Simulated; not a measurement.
# Sm2O2Cl2, PBE with spin-orbit coupling: a self-consistent calculation at fixed positions

Program: an electronic-structure code (development build), plane waves with its own PAW datasets. The cell is strained, with displaced atoms. It was generated, and needn't be a real material.

## Input

Lengths are in Å, energies in eV and positions fractional. Keys for the starting density, mixing and convergence are left out.

```yaml
crystal:
  lattice:
    - [4.007541, -0.048862, 0.040233]
    - [-0.048862, 4.016529, -0.032376]
    - [0.067907, -0.054645, 6.731903]
  atoms:
    - { symbol: Sm, position: [0.054408, 0.505845, 0.169073], spin: 5, spin_axis: [0.01009, -0.00812, 0.99992] }
    - { symbol: Sm, position: [0.510056, 0.0301, 0.79541], spin: 5, spin_axis: [0.01009, -0.00812, 0.99992] }
    - { symbol: O, position: [0.974556, 0.016707, 0.007169] }
    - { symbol: O, position: [0.510027, 0.497451, 0.012877] }
    - { symbol: Cl, position: [0.033201, 0.54788, 0.660075] }
    - { symbol: Cl, position: [0.524339, 0.013226, 0.347312] }
kpoints:
  mp_grid: { grid: [5, 5, 3], shift: [0.5, 0.0, 0.0] }
magnetization:
  noncollinear: true
  spin_orbit: true
scf:
  occupations: { method: fermi_dirac, width: 0.1235 }
hamiltonian:
  pseudopotentials: { kind: paw_fr }
  xc: pbe
basis:
  ecutwfc: 420
```

## Result

- Free energy: -19811.1291 eV per cell, -3301.8549 eV per atom (its zero depends on the PAW datasets)
- Energy extrapolated to zero smearing: -19810.8699 eV per cell
- Valence electrons: 58
- k-points at the start of the run: 75
- Spin: spinor wavefunctions
- Total spin moment of the cell: about (1.0, -2.1, 9.6) μB

Electrons near each atom are the smooth valence density's integral over a sphere (radii in Å: Sm 1.40, O 0.95, Cl 1.28). The spheres may overlap, only waves up to 11 Å⁻¹ are summed, and the values aren't ionic charges. The spin moments are the program's own, under a smooth weight round each atom that overlaps its neighbours', so an atom can show some of a neighbour's spin and they needn't add up to the total.

| Atom | Electrons | Spin moment (x, y, z), μB |
|---|---|---|
| Sm 1 | 13.80 | 0.61, -0.91, 4.61 |
| Sm 2 | 13.63 | 0.35, -1.14, 4.79 |
| O 3 | 5.65 | 0.00, 0.01, -0.05 |
| O 4 | 5.69 | 0.00, 0.00, 0.01 |
| Cl 5 | 6.28 | 0.00, 0.00, -0.01 |
| Cl 6 | 6.26 | 0.00, 0.01, -0.02 |

Long-wave Fourier components of the smooth valence density, as its integral over the cell times exp(-iG·r), in electrons:

| h k l | d, Å | Re | Im |
|---|---|---|---|
| 0 0 1 | 6.730 | 15.3 | 0.57 |
| 0 1 0 | 4.015 | 0.03 | -1.25 |
| 1 0 0 | 4.006 | -0.74 | -2.08 |
| 1 0 1 | 3.473 | -0.21 | -10.6 |
| 0 1 -1 | 3.473 | -3.06 | -12.6 |
| 0 1 1 | 3.425 | -1.63 | 9.66 |
| 1 0 -1 | 3.413 | 3.99 | 10.1 |
| 0 0 2 | 3.365 | -6.55 | -4.02 |
| 1 -1 0 | 2.871 | -14.1 | 2.17 |
| 1 1 0 | 2.802 | -12.6 | 7.35 |
| 1 -1 1 | 2.665 | 9.09 | 0.10 |
| 1 -1 -1 | 2.617 | 2.35 | 3.14 |
| 1 0 2 | 2.602 | -0.89 | -12.9 |
| 0 1 -2 | 2.599 | -3.96 | -15.4 |

This state isn't known to be the ground state. An open f shell has many self-consistent states, and a run often ends in a higher one.
